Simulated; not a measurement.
# S2C6, r2SCAN: a self-consistent calculation at fixed positions

Program: an electronic-structure code (development build), plane waves with its own PAW datasets. The cell is a known structure type with other elements put in, at an estimated volume, with no exact symmetry. It was generated, and needn't be a real material.

## Input

Lengths are in Å, energies in eV and positions fractional. Keys for the starting density, mixing and convergence are left out.

```yaml
crystal:
  lattice:
    - [4.19746538, -0.00884839, -0.00143655]
    - [-0.00884839, 4.19525554, 0.00138453]
    - [-0.00143655, 0.00138453, 4.19609686]
  atoms:
    - { symbol: S, position: [0.996504, 0.979007, 0.01286] }
    - { symbol: S, position: [0.498331, 0.495278, 0.524858] }
    - { symbol: C, position: [0.254107, 0.010165, 0.491438] }
    - { symbol: C, position: [0.4878, 0.756869, 0.995409] }
    - { symbol: C, position: [0.754276, 0.0229, 0.488858] }
    - { symbol: C, position: [0.494101, 0.269243, 0.994323] }
    - { symbol: C, position: [0.994373, 0.493537, 0.734609] }
    - { symbol: C, position: [0.014578, 0.486124, 0.222328] }
kpoints:
  mp_grid: { grid: [4, 4, 4], shift: [0.0, 0.5, 0.5] }
magnetization:
  spin_polarized: false
scf:
  occupations: { method: fermi_dirac }
  lower_state_search: "off"
hamiltonian:
  pseudopotentials: { kind: paw }
  xc: r2scan
basis:
  ecutwfc: 500
```

## Result

- Free energy: -3289.3403 eV per cell, -411.1675 eV per atom (its zero depends on the PAW datasets)
- Energy extrapolated to zero smearing: -3289.2833 eV per cell
- Valence electrons: 36
- k-points at the start of the run: 32
- Spin: not polarised

Electrons near each atom are the smooth valence density's integral over a sphere (radii in Å: S 1.32, C 1.06). The spheres may overlap, only waves up to 11 Å⁻¹ are summed, and the values aren't ionic charges.

| Atom | Electrons |
|---|---|
| S 1 | 5.34 |
| S 2 | 5.36 |
| C 3 | 3.27 |
| C 4 | 3.29 |
| C 5 | 3.28 |
| C 6 | 3.29 |
| C 7 | 3.29 |
| C 8 | 3.28 |

Long-wave Fourier components of the smooth valence density, as its integral over the cell times exp(-iG·r), in electrons:

| h k l | d, Å | Re | Im |
|---|---|---|---|
| 1 0 0 | 4.197 | 0.00 | -0.43 |
| 0 0 1 | 4.196 | 0.25 | 0.14 |
| 0 1 0 | 4.195 | -0.27 | -0.56 |
| 1 -1 0 | 2.974 | 0.46 | 0.08 |
| 1 0 -1 | 2.969 | 0.86 | 0.47 |
| 0 1 1 | 2.968 | 0.11 | -0.05 |
| 1 0 1 | 2.966 | 0.43 | -0.87 |
| 0 1 -1 | 2.966 | 0.26 | 1.65 |
| 1 1 0 | 2.961 | 0.90 | 0.28 |
| 1 -1 -1 | 2.427 | -0.23 | -0.16 |
| 1 -1 1 | 2.425 | 0.37 | 0.01 |
| 1 1 -1 | 2.419 | -0.22 | 0.10 |
| 1 1 1 | 2.419 | 0.09 | 0.30 |
| 2 0 0 | 2.099 | 4.30 | 0.33 |

This state isn't known to be the ground state.
